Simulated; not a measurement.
# WCdBa2O6, PBE: a self-consistent calculation at fixed positions

Program: an electronic-structure code (development build), plane waves with its own PAW datasets. The cell is a known structure type with other elements put in, then strained and with its atoms displaced. It was generated, and needn't be a real material.

## Input

Lengths are in Å, energies in eV and positions fractional. Keys for the starting density, mixing and convergence are left out.

```yaml
crystal:
  lattice:
    - [0.028212, 4.152854, 4.225403]
    - [4.127484, 0.041087, 4.212528]
    - [4.173353, 4.185847, -0.004781]
  atoms:
    - { symbol: W, position: [0.997237, 0.001297, 0.002496] }
    - { symbol: Cd, position: [0.491698, 0.506993, 0.505189] }
    - { symbol: Ba, position: [0.241881, 0.244177, 0.265815] }
    - { symbol: Ba, position: [0.736863, 0.752973, 0.750308] }
    - { symbol: O, position: [0.752865, 0.242136, 0.23907] }
    - { symbol: O, position: [0.220354, 0.778925, 0.227758] }
    - { symbol: O, position: [0.218955, 0.77912, 0.768272] }
    - { symbol: O, position: [0.778521, 0.227037, 0.761975] }
    - { symbol: O, position: [0.237773, 0.234275, 0.761325] }
    - { symbol: O, position: [0.769059, 0.768572, 0.227735] }
kpoints:
  mp_grid: { grid: [4, 4, 4], shift: [0.5, 0.0, 0.5] }
magnetization:
  spin_polarized: false
scf:
  occupations: { method: fermi_dirac }
  lower_state_search: "off"
hamiltonian:
  pseudopotentials: { kind: paw }
  xc: pbe
basis:
  ecutwfc: 420
```

## Result

- Free energy: -33951.6592 eV per cell, -3395.1659 eV per atom (its zero depends on the PAW datasets)
- Energy extrapolated to zero smearing: -33951.6592 eV per cell
- Valence electrons: 90
- k-points at the start of the run: 32
- Spin: not polarised

Electrons near each atom are the smooth valence density's integral over a sphere (radii in Å: W 1.40, Cd 1.40, Ba 1.40, O 0.95). The spheres may overlap, only waves up to 11 Å⁻¹ are summed, and the values aren't ionic charges.

| Atom | Electrons |
|---|---|
| W 1 | 13.50 |
| Cd 2 | 18.87 |
| Ba 3 | 7.36 |
| Ba 4 | 7.36 |
| O 5 | 5.70 |
| O 6 | 5.76 |
| O 7 | 5.75 |
| O 8 | 5.74 |
| O 9 | 5.70 |
| O 10 | 5.71 |

Long-wave Fourier components of the smooth valence density, as its integral over the cell times exp(-iG·r), in electrons:

| h k l | d, Å | Re | Im |
|---|---|---|---|
| 0 0 1 | 4.846 | -3.72 | 0.48 |
| 1 1 1 | 4.838 | -2.38 | 0.37 |
| 1 0 0 | 4.794 | -2.41 | -0.59 |
| 0 1 0 | 4.774 | -1.88 | 0.47 |
| 1 1 0 | 4.221 | 25.3 | -0.24 |
| 1 0 1 | 4.148 | 25.5 | 0.62 |
| 0 1 1 | 4.136 | 25.2 | 0.35 |
| 2 1 1 | 2.962 | 18.6 | 1.83 |
| 1 0 -1 | 2.961 | 18.3 | 1.40 |
| 0 1 -1 | 2.956 | 18.5 | 0.73 |
| 1 1 2 | 2.955 | 18.4 | -0.96 |
| 1 2 1 | 2.948 | 18.3 | -0.16 |
| 1 -1 0 | 2.903 | 18.4 | 0.17 |
| 1 1 -1 | 2.542 | -6.94 | -0.15 |

This state isn't known to be the ground state.
